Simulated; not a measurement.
# CuB6TeBa2, PBE: a self-consistent calculation at fixed positions

Program: an electronic-structure code (development build), plane waves with its own PAW datasets. The cell is a known structure type with other elements put in, then strained and with its atoms displaced. It was generated, and needn't be a real material.

## Input

Lengths are in Å, energies in eV and positions fractional. Keys for the starting density, mixing and convergence are left out.

```yaml
crystal:
  lattice:
    - [-0.010341, 5.488217, -0.022487]
    - [5.371357, -0.010341, 0.032916]
    - [2.655064, 2.75632, -4.140466]
  atoms:
    - { symbol: Cu, position: [0.005808, 0.002038, 0.994884] }
    - { symbol: B, position: [0.2506, 0.249101, 0.997826] }
    - { symbol: B, position: [0.272539, 0.761834, 0.006518] }
    - { symbol: B, position: [0.750803, 0.745511, 0.981646] }
    - { symbol: B, position: [0.737686, 0.234788, 0.002206] }
    - { symbol: Te, position: [0.485408, 0.481472, 0.995862] }
    - { symbol: B, position: [0.294736, 0.291833, 0.435268] }
    - { symbol: B, position: [0.718668, 0.72475, 0.563996] }
    - { symbol: Ba, position: [0.77366, 0.258114, 0.477739] }
    - { symbol: Ba, position: [0.249861, 0.755333, 0.488257] }
kpoints:
  mp_grid: { grid: [4, 4, 4], shift: [0.0, 0.0, 0.5] }
magnetization:
  spin_polarized: false
scf:
  occupations: { method: fermi_dirac }
  lower_state_search: "off"
hamiltonian:
  pseudopotentials: { kind: paw }
  xc: pbe
basis:
  ecutwfc: 420
```

## Result

- Free energy: -26413.9815 eV per cell, -2641.3982 eV per atom (its zero depends on the PAW datasets)
- Energy extrapolated to zero smearing: -26413.9057 eV per cell
- Valence electrons: 73
- k-points at the start of the run: 32
- Spin: not polarised

Electrons near each atom are the smooth valence density's integral over a sphere (radii in Å: Cu 1.40, B 1.15, Te 1.40, Ba 1.40). The spheres may overlap, only waves up to 11 Å⁻¹ are summed, and the values aren't ionic charges.

| Atom | Electrons |
|---|---|
| Cu 1 | 19.57 |
| B 2 | 3.35 |
| B 3 | 3.04 |
| B 4 | 2.90 |
| B 5 | 3.04 |
| Te 6 | 16.28 |
| B 7 | 3.07 |
| B 8 | 3.14 |
| Ba 9 | 7.72 |
| Ba 10 | 7.72 |

Long-wave Fourier components of the smooth valence density, as its integral over the cell times exp(-iG·r), in electrons:

| h k l | d, Å | Re | Im |
|---|---|---|---|
| 1 0 1 | 4.594 | 2.53 | -1.52 |
| 1 0 0 | 4.559 | 3.91 | -1.76 |
| 0 1 0 | 4.533 | 3.83 | -1.60 |
| 0 1 1 | 4.483 | 3.62 | -1.44 |
| 0 0 1 | 4.145 | 21.2 | -0.24 |
| 1 -1 0 | 3.846 | 20.7 | -0.21 |
| 1 1 1 | 3.831 | 20.3 | 1.61 |
| 1 -1 1 | 2.840 | 26.8 | 0.85 |
| 1 1 0 | 2.818 | 26.3 | 0.57 |
| 1 1 2 | 2.809 | 26.2 | 2.74 |
| 1 -1 -1 | 2.799 | 26.4 | -2.23 |
| 2 0 1 | 2.744 | 25.7 | 0.88 |
| 0 2 1 | 2.686 | 25.0 | 1.91 |
| 1 0 2 | 2.477 | 6.06 | -0.84 |

This state isn't known to be the ground state.
